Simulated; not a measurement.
# NaScSb2, r2SCAN: a self-consistent calculation at fixed positions

Program: an electronic-structure code (development build), plane waves with its own PAW datasets. The cell is a known structure type with other elements put in, then strained and with its atoms displaced. It was generated, and needn't be a real material.

## Input

Lengths are in Å, energies in eV and positions fractional. Keys for the starting density, mixing and convergence are left out.

```yaml
crystal:
  lattice:
    - [4.129546, -0.006498, -0.040678]
    - [-2.0704, 3.552575, -0.045926]
    - [-2.139025, 1.050215, 7.265135]
  atoms:
    - { symbol: Na, position: [0.058073, 0.023318, 0.977082] }
    - { symbol: Sc, position: [0.502278, 0.522703, 0.503457] }
    - { symbol: Sb, position: [0.237165, 0.739588, 0.716154] }
    - { symbol: Sb, position: [0.787002, 0.168781, 0.295951] }
kpoints:
  mp_grid: { grid: [5, 5, 3], shift: [0.5, 0.0, 0.0] }
magnetization:
  spin_polarized: false
scf:
  occupations: { method: fermi_dirac }
  lower_state_search: "off"
hamiltonian:
  pseudopotentials: { kind: paw }
  xc: r2scan
basis:
  ecutwfc: 500
```

## Result

- Free energy: -16628.8629 eV per cell, -4157.2157 eV per atom (its zero depends on the PAW datasets)
- Energy extrapolated to zero smearing: -16628.8129 eV per cell
- Valence electrons: 50
- k-points at the start of the run: 38
- Spin: not polarised

Electrons near each atom are the smooth valence density's integral over a sphere (radii in Å: Na 1.40, Sc 1.40, Sb 1.40). The spheres may overlap, only waves up to 11 Å⁻¹ are summed, and the values aren't ionic charges.

| Atom | Electrons |
|---|---|
| Na 1 | 8.29 |
| Sc 2 | 9.71 |
| Sb 3 | 13.25 |
| Sb 4 | 13.23 |

Long-wave Fourier components of the smooth valence density, as its integral over the cell times exp(-iG·r), in electrons:

| h k l | d, Å | Re | Im |
|---|---|---|---|
| 0 0 1 | 7.262 | -8.21 | 1.67 |
| 0 0 2 | 3.631 | -3.91 | 3.08 |
| 1 -1 -1 | 3.526 | -2.93 | -2.81 |
| 0 1 0 | 3.522 | 4.18 | 1.31 |
| 1 0 0 | 3.496 | 2.60 | -2.67 |
| 1 0 -1 | 3.423 | -6.54 | -2.62 |
| 1 -1 0 | 3.398 | -3.36 | 5.91 |
| 0 1 1 | 3.337 | -5.07 | -5.95 |
| 0 1 -1 | 3.025 | 27.7 | 2.39 |
| 1 -1 -2 | 2.986 | 28.8 | -7.11 |
| 1 0 1 | 2.934 | 28.4 | -3.47 |
| 1 0 -2 | 2.808 | 4.89 | -4.10 |
| 1 -1 1 | 2.766 | 9.56 | -4.98 |
| 0 1 2 | 2.702 | 5.03 | 2.95 |

This state isn't known to be the ground state.
